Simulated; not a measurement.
# O3PbTi, r2SCAN: a self-consistent calculation at fixed positions

Program: an electronic-structure code (development build), plane waves with its own PAW datasets. The cell is strained, with displaced atoms. It was generated, and needn't be a real material.

## Input

Lengths are in Å, energies in eV and positions fractional. Keys for the starting density, mixing and convergence are left out.

```yaml
crystal:
  lattice:
    - [3.86662432, -0.00131494, 0.0081566]
    - [-0.00131494, 3.91993928, 0.0009124]
    - [0.00863903, 0.00096636, 4.18016764]
  atoms:
    - { symbol: O, position: [0.51725759, 0.97769215, 0.60680538] }
    - { symbol: O, position: [0.98396995, 0.50970306, 0.61794373] }
    - { symbol: O, position: [0.49230032, 0.49082584, 0.13669765] }
    - { symbol: Pb, position: [0.01193632, 0.00090386, 0.00667345] }
    - { symbol: Ti, position: [0.51140703, 0.49442059, 0.52425333] }
kpoints:
  mp_grid: { grid: [5, 5, 4], shift: [0.5, 0.5, 0.5] }
magnetization:
  spin_polarized: true
scf:
  occupations: { method: gaussian, width: 0.0533 }
hamiltonian:
  pseudopotentials: { kind: paw }
  xc: r2scan
basis:
  ecutwfc: 500
```

## Result

- Free energy: -16135.4390 eV per cell, -3227.0878 eV per atom (its zero depends on the PAW datasets)
- Energy extrapolated to zero smearing: -16135.4390 eV per cell
- Valence electrons: 44
- k-points at the start of the run: 50
- Spin: collinear, with every site's spin moment under 0.01 μB

Electrons near each atom are the smooth valence density's integral over a sphere (radii in Å: O 0.95, Pb 1.40, Ti 1.40). The spheres may overlap, only waves up to 11 Å⁻¹ are summed, and the values aren't ionic charges.

| Atom | Electrons |
|---|---|
| O 1 | 5.74 |
| O 2 | 5.76 |
| O 3 | 5.85 |
| Pb 4 | 11.80 |
| Ti 5 | 12.62 |

Long-wave Fourier components of the smooth valence density, as the integral over the cell of the density times exp(-iG·r), in electrons:

| h k l | d, Å | Re | Im |
|---|---|---|---|
| 0 0 1 | 4.180 | -3.67 | 3.74 |
| 0 1 0 | 3.920 | -4.37 | 0.40 |
| 1 0 0 | 3.867 | -4.34 | 0.76 |
| 0 1 1 | 2.860 | 10.2 | 1.05 |
| 0 1 -1 | 2.859 | 11.6 | -2.35 |
| 1 0 1 | 2.844 | 10.3 | 0.34 |
| 1 0 -1 | 2.833 | 12.0 | -4.03 |
| 1 -1 0 | 2.754 | 9.34 | -0.86 |
| 1 1 0 | 2.752 | 9.16 | -0.68 |
| 1 -1 1 | 2.302 | 7.49 | -6.88 |
| 1 1 1 | 2.302 | 8.17 | -6.67 |
| 1 -1 -1 | 2.297 | 7.68 | 6.73 |
| 1 1 -1 | 2.295 | 7.14 | 7.09 |
| 0 0 2 | 2.090 | 9.93 | -11.5 |

This state isn't known to be the ground state.
